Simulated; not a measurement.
# ScSnPd2, a composed functional: a self-consistent calculation at fixed positions

Program: an electronic-structure code (development build), plane waves with its own PAW datasets. The cell is a known structure type with other elements put in, at an estimated volume. It was generated, and needn't be a real material.

## Input

Lengths are in Å, energies in eV and positions fractional. Keys for the starting density, mixing and convergence are left out.

```yaml
crystal:
  lattice:
    - [0.0, 3.22956384, 3.22956384]
    - [3.22956384, 0.0, 3.22956384]
    - [3.22956384, 3.22956384, 0.0]
  atoms:
    - { symbol: Sc, position: [0.5, 0.5, 0.5] }
    - { symbol: Sn, position: [0.0, 0.0, 0.0] }
    - { symbol: Pd, position: [0.25, 0.25, 0.25] }
    - { symbol: Pd, position: [0.75, 0.75, 0.75] }
kpoints:
  mp_grid: { grid: [5, 5, 5], shift: [0.0, 0.0, 0.0] }
magnetization:
  spin_polarized: false
scf:
  occupations: { method: methfessel_paxton, width: 0.0317 }
  lower_state_search: "off"
hamiltonian:
  pseudopotentials: { kind: paw }
  xc:
    exchange: { pbe: { weight: 1.0, kappa: 1.056, mu: 0.253 } }
    correlation: { pbe: { weight: 1.0, beta: 0.0662 } }
basis:
  ecutwfc: 420
```

## Result

- Free energy: -22213.5086 eV per cell, -5553.3772 eV per atom (its zero depends on the PAW datasets)
- Energy extrapolated to zero smearing: -22213.5081 eV per cell
- Valence electrons: 61
- k-points at the start of the run: 10
- Spin: not polarised

Electrons near each atom are the smooth valence density's integral over a sphere (radii in Å: Sc 1.40, Sn 1.40, Pd 1.40). The spheres may overlap, only waves up to 11 Å⁻¹ are summed, and the values aren't ionic charges.

| Atom | Electrons |
|---|---|
| Sc 1 | 9.68 |
| Sn 2 | 12.44 |
| Pd 3 | 17.46 |
| Pd 4 | 17.46 |

Long-wave Fourier components of the smooth valence density, as its integral over the cell times exp(-iG·r), in electrons:

| h k l | d, Å | Re | Im |
|---|---|---|---|
| 0 0 1 | 3.729 | 2.18 | 0.00 |
| 0 1 0 | 3.729 | 2.18 | 0.00 |
| 1 0 0 | 3.729 | 2.18 | 0.00 |
| 1 1 1 | 3.729 | 2.18 | 0.00 |
| 0 1 1 | 3.230 | -9.32 | 0.00 |
| 1 0 1 | 3.230 | -9.32 | 0.00 |
| 1 1 0 | 3.230 | -9.32 | 0.00 |
| 0 1 -1 | 2.284 | 28.7 | 0.00 |
| 1 0 -1 | 2.284 | 28.7 | 0.00 |
| 1 1 2 | 2.284 | 28.7 | 0.00 |
| 1 2 1 | 2.284 | 28.7 | 0.00 |
| 1 -1 0 | 2.284 | 28.7 | 0.00 |
| 2 1 1 | 2.284 | 28.7 | 0.00 |
| 0 1 2 | 1.948 | 1.11 | 0.00 |

This state isn't known to be the ground state.
